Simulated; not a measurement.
# KSr11S12, r2SCAN: a self-consistent calculation at fixed positions

Program: an electronic-structure code (development build), plane waves with its own PAW datasets. The cell is a crystal's, with a point defect. It was generated, and needn't be a real material.

## Input

Lengths are in Å, energies in eV and positions fractional. Keys for the starting density, mixing and convergence are left out.

```yaml
crystal:
  lattice:
    - [0.0, 5.97286503, 5.97286503]
    - [5.97286503, 0.0, 5.97286503]
    - [8.95929755, 8.95929755, 0.0]
  atoms:
    - { symbol: K, position: [0.0, 0.0, 0.0] }
    - { symbol: Sr, position: [0.0, 0.0, 0.333333333] }
    - { symbol: Sr, position: [0.0, 0.0, 0.666666667] }
    - { symbol: Sr, position: [0.0, 0.5, 0.0] }
    - { symbol: Sr, position: [0.0, 0.5, 0.333333333] }
    - { symbol: Sr, position: [0.0, 0.5, 0.666666667] }
    - { symbol: Sr, position: [0.5, 0.0, 0.0] }
    - { symbol: Sr, position: [0.5, 0.0, 0.333333333] }
    - { symbol: Sr, position: [0.5, 0.0, 0.666666667] }
    - { symbol: Sr, position: [0.5, 0.5, 0.0] }
    - { symbol: Sr, position: [0.5, 0.5, 0.333333333] }
    - { symbol: Sr, position: [0.5, 0.5, 0.666666667] }
    - { symbol: S, position: [0.25, 0.25, 0.166666667] }
    - { symbol: S, position: [0.25, 0.25, 0.5] }
    - { symbol: S, position: [0.25, 0.25, 0.833333333], spin: 0.1667 }
    - { symbol: S, position: [0.25, 0.75, 0.166666667], spin: 0.1667 }
    - { symbol: S, position: [0.25, 0.75, 0.5] }
    - { symbol: S, position: [0.25, 0.75, 0.833333333], spin: 0.1667 }
    - { symbol: S, position: [0.75, 0.25, 0.166666667], spin: 0.1667 }
    - { symbol: S, position: [0.75, 0.25, 0.5] }
    - { symbol: S, position: [0.75, 0.25, 0.833333333], spin: 0.1667 }
    - { symbol: S, position: [0.75, 0.75, 0.166666667], spin: 0.1667 }
    - { symbol: S, position: [0.75, 0.75, 0.5] }
    - { symbol: S, position: [0.75, 0.75, 0.833333333] }
kpoints:
  mp_grid: { grid: [3, 3, 2], shift: [0.5, 0.5, 0.5] }
magnetization:
  spin_polarized: true
scf:
  occupations: { method: fermi_dirac, width: 0.0539 }
hamiltonian:
  pseudopotentials: { kind: paw }
  xc: r2scan
basis:
  ecutwfc: 500
```

## Result

- Free energy: -51573.4452 eV per cell, -2148.8936 eV per atom (its zero depends on the PAW datasets)
- Energy extrapolated to zero smearing: -51573.3979 eV per cell
- Valence electrons: 191
- k-points at the start of the run: 6
- Spin: collinear, with every site's spin moment under 0.01 μB

Electrons near each atom are the smooth valence density's integral over a sphere (radii in Å: K 1.40, Sr 1.40, S 1.32). The spheres may overlap, only waves up to 11 Å⁻¹ are summed, and the values aren't ionic charges.

| Atom | Electrons |
|---|---|
| K 1 | 7.94 |
| Sr 2 | 8.04 |
| Sr 3 | 8.04 |
| Sr 4 | 8.04 |
| Sr 5 | 8.04 |
| Sr 6 | 8.04 |
| Sr 7 | 8.04 |
| Sr 8 | 8.04 |
| Sr 9 | 8.04 |
| Sr 10 | 8.04 |
| Sr 11 | 8.04 |
| Sr 12 | 8.04 |
| S 13 | 5.40 |
| S 14 | 5.40 |
| S 15 | 5.37 |
| S 16 | 5.37 |
| S 17 | 5.40 |
| S 18 | 5.37 |
| S 19 | 5.37 |
| S 20 | 5.40 |
| S 21 | 5.37 |
| S 22 | 5.37 |
| S 23 | 5.40 |
| S 24 | 5.40 |

Long-wave Fourier components of the smooth valence density, as its integral over the cell times exp(-iG·r), in electrons:

| h k l | d, Å | Re | Im |
|---|---|---|---|
| 0 0 1 | 10.345 | -0.64 | 0.00 |
| 1 1 1 | 7.315 | -0.45 | 0.00 |
| 1 0 1 | 6.897 | -0.37 | 0.00 |
| 0 1 1 | 6.897 | -0.37 | 0.00 |
| 1 0 0 | 6.897 | -0.43 | 0.00 |
| 0 1 0 | 6.897 | -0.43 | 0.00 |
| 1 1 2 | 5.973 | -0.31 | 0.00 |
| 1 1 0 | 5.973 | -0.22 | 0.00 |
| 0 0 2 | 5.173 | -0.21 | 0.00 |
| 1 0 2 | 5.018 | -0.03 | 0.00 |
| 0 1 2 | 5.018 | -0.03 | 0.00 |
| 1 0 -1 | 5.018 | -0.10 | 0.00 |
| 0 1 -1 | 5.018 | -0.10 | 0.00 |
| 1 1 3 | 4.223 | 0.13 | 0.00 |

This state isn't known to be the ground state.
